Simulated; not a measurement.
# V2Cr4O8, a composed functional: a self-consistent calculation at fixed positions

Program: an electronic-structure code (development build), plane waves with its own PAW datasets. The cell is a known structure type with other elements put in, at an estimated volume. It was generated, and needn't be a real material.

## Input

Lengths are in Å, energies in eV and positions fractional. Keys for the starting density, mixing and convergence are left out.

```yaml
crystal:
  lattice:
    - [0.0, 4.12045792, 4.12045792]
    - [4.12045792, 0.0, 4.12045792]
    - [4.12045792, 4.12045792, 0.0]
  atoms:
    - { symbol: V, position: [0.125, 0.125, 0.125] }
    - { symbol: V, position: [0.875, 0.875, 0.875] }
    - { symbol: Cr, position: [0.5, 0.5, 0.5] }
    - { symbol: Cr, position: [0.0, 0.5, 0.5] }
    - { symbol: Cr, position: [0.5, 0.5, 0.0] }
    - { symbol: Cr, position: [0.5, 0.0, 0.5] }
    - { symbol: O, position: [0.2669, 0.2669, 0.2669] }
    - { symbol: O, position: [0.3007, 0.7331, 0.7331] }
    - { symbol: O, position: [0.2669, 0.2669, 0.6993] }
    - { symbol: O, position: [0.7331, 0.3007, 0.7331] }
    - { symbol: O, position: [0.6993, 0.2669, 0.2669] }
    - { symbol: O, position: [0.7331, 0.7331, 0.7331] }
    - { symbol: O, position: [0.2669, 0.6993, 0.2669] }
    - { symbol: O, position: [0.7331, 0.7331, 0.3007] }
kpoints:
  mp_grid: { grid: [4, 4, 4], shift: [0.0, 0.0, 0.0] }
magnetization:
  spin_polarized: false
scf:
  occupations: { method: cold, width: 0.0203 }
  lower_state_search: "off"
hamiltonian:
  pseudopotentials: { kind: paw }
  xc: { exchange: { b88: 0.13, slater: 0.87 }, correlation: vwn5 }
basis:
  ecutwfc: 420
```

## Result

- Free energy: -23545.9946 eV per cell, -1681.8568 eV per atom (its zero depends on the PAW datasets)
- Energy extrapolated to zero smearing: -23545.9944 eV per cell
- Valence electrons: 130
- k-points at the start of the run: 8
- Spin: not polarised

Electrons near each atom are the smooth valence density's integral over a sphere (radii in Å: V 1.40, Cr 1.40, O 0.95). The spheres may overlap, only waves up to 11 Å⁻¹ are summed, and the values aren't ionic charges.

| Atom | Electrons |
|---|---|
| V 1 | 12.36 |
| V 2 | 12.36 |
| Cr 3 | 14.75 |
| Cr 4 | 14.75 |
| Cr 5 | 14.75 |
| Cr 6 | 14.75 |
| O 7 | 5.78 |
| O 8 | 5.78 |
| O 9 | 5.78 |
| O 10 | 5.78 |
| O 11 | 5.78 |
| O 12 | 5.78 |
| O 13 | 5.78 |
| O 14 | 5.78 |

Long-wave Fourier components of the smooth valence density, as its integral over the cell times exp(-iG·r), in electrons:

| h k l | d, Å | Re | Im |
|---|---|---|---|
| 0 0 1 | 4.758 | -15.1 | 0.00 |
| 0 1 0 | 4.758 | -15.1 | 0.00 |
| 1 0 0 | 4.758 | -15.1 | 0.00 |
| 1 1 1 | 4.758 | 15.1 | 0.00 |
| 0 1 -1 | 2.914 | 17.8 | 0.00 |
| 1 0 -1 | 2.914 | 17.8 | 0.00 |
| 1 1 2 | 2.914 | -17.8 | 0.00 |
| 1 -1 0 | 2.914 | 17.8 | 0.00 |
| 1 2 1 | 2.914 | -17.8 | 0.00 |
| 2 1 1 | 2.914 | -17.8 | 0.00 |
| 0 1 2 | 2.485 | -24.8 | 0.00 |
| 0 2 1 | 2.485 | -24.8 | 0.00 |
| 1 0 2 | 2.485 | -24.8 | 0.00 |
| 1 1 -1 | 2.485 | 24.8 | 0.00 |

This state isn't known to be the ground state.
